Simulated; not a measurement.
# I8C4H8, a composed functional: a self-consistent calculation at fixed positions

Program: an electronic-structure code (development build), plane waves with its own PAW datasets. The cell is a slab in vacuum. It was generated, and needn't be a real material.

## Input

Lengths are in Å, energies in eV and positions fractional. Keys for the starting density, mixing and convergence are left out.

```yaml
crystal:
  lattice:
    - [4.272433, 0.0, 0.0]
    - [-0.990941, -6.746535, 0.0]
    - [0.0, 0.0, 26.22326]
  atoms:
    - { symbol: I, position: [0.865014, 0.644337, 0.076326] }
    - { symbol: I, position: [0.431218, 0.442104, 0.22337] }
    - { symbol: I, position: [0.94397, 0.279134, 0.366413] }
    - { symbol: I, position: [0.506886, 0.107387, 0.513287] }
    - { symbol: I, position: [0.017821, 0.125563, 0.114764] }
    - { symbol: I, position: [0.561563, 0.939926, 0.266567] }
    - { symbol: I, position: [0.088658, 0.745537, 0.407466] }
    - { symbol: I, position: [0.641791, 0.585202, 0.550509] }
    - { symbol: C, position: [0.814836, 0.933438, 0.06131] }
    - { symbol: C, position: [0.34984, 0.731261, 0.203919] }
    - { symbol: C, position: [0.88999, 0.577154, 0.35173] }
    - { symbol: C, position: [0.464952, 0.409941, 0.495759] }
    - { symbol: H, position: [0.890855, 0.95825, 0.027231] }
    - { symbol: H, position: [0.458986, 0.78572, 0.173624] }
    - { symbol: H, position: [0.008957, 0.620453, 0.318092] }
    - { symbol: H, position: [0.521926, 0.429967, 0.470295] }
    - { symbol: H, position: [0.57578, 0.922993, 0.062856] }
    - { symbol: H, position: [0.111439, 0.742899, 0.205848] }
    - { symbol: H, position: [0.639004, 0.573088, 0.346687] }
    - { symbol: H, position: [0.212739, 0.390572, 0.487978] }
kpoints:
  mp_grid: { grid: [4, 3, 1], shift: [0.0, 0.0, 0.0] }
magnetization:
  spin_polarized: false
scf:
  occupations: { method: gaussian, width: 0.211 }
  lower_state_search: "off"
hamiltonian:
  pseudopotentials: { kind: paw }
  xc: { exchange: r2scan, correlation: pbe }
basis:
  ecutwfc: 500
```

## Result

- Free energy: -61347.3443 eV per cell, -3067.3672 eV per atom (its zero depends on the PAW datasets)
- Energy extrapolated to zero smearing: -61347.3443 eV per cell
- Valence electrons: 160
- k-points at the start of the run: 7
- Spin: not polarised

Electrons near each atom are the smooth valence density's integral over a sphere (radii in Å: I 1.40, C 1.06, H 0.66). The spheres may overlap, only waves up to 11 Å⁻¹ are summed, and the values aren't ionic charges.

| Atom | Electrons |
|---|---|
| I 1 | 15.21 |
| I 2 | 15.13 |
| I 3 | 15.15 |
| I 4 | 15.13 |
| I 5 | 15.21 |
| I 6 | 15.06 |
| I 7 | 15.27 |
| I 8 | 15.29 |
| C 9 | 4.59 |
| C 10 | 4.31 |
| C 11 | 4.42 |
| C 12 | 4.76 |
| H 13 | 1.07 |
| H 14 | 1.05 |
| H 15 | 0.95 |
| H 16 | 1.54 |
| H 17 | 0.99 |
| H 18 | 0.95 |
| H 19 | 0.89 |
| H 20 | 0.88 |

Long-wave Fourier components of the smooth valence density, as its integral over the cell times exp(-iG·r), in electrons:

| h k l | d, Å | Re | Im |
|---|---|---|---|
| 0 0 1 | 26.223 | -31.4 | -80.4 |
| 0 0 2 | 13.112 | 17.5 | -13.9 |
| 0 0 3 | 8.741 | -20.4 | -11.7 |
| 0 1 0 | 6.747 | -7.60 | 6.94 |
| 0 0 4 | 6.556 | 3.15 | -28.5 |
| 0 1 1 | 6.534 | 12.1 | 4.50 |
| 0 1 -1 | 6.534 | 8.02 | 6.38 |
| 0 1 2 | 5.999 | 0.42 | 2.43 |
| 0 1 -2 | 5.999 | -4.36 | 3.51 |
| 0 1 3 | 5.341 | 3.39 | 2.22 |
| 0 1 -3 | 5.341 | -3.11 | 14.7 |
| 0 0 5 | 5.245 | -13.0 | 2.51 |
| 0 1 4 | 4.702 | 7.26 | -0.48 |
| 0 1 -4 | 4.702 | 0.66 | 4.07 |

This state isn't known to be the ground state.
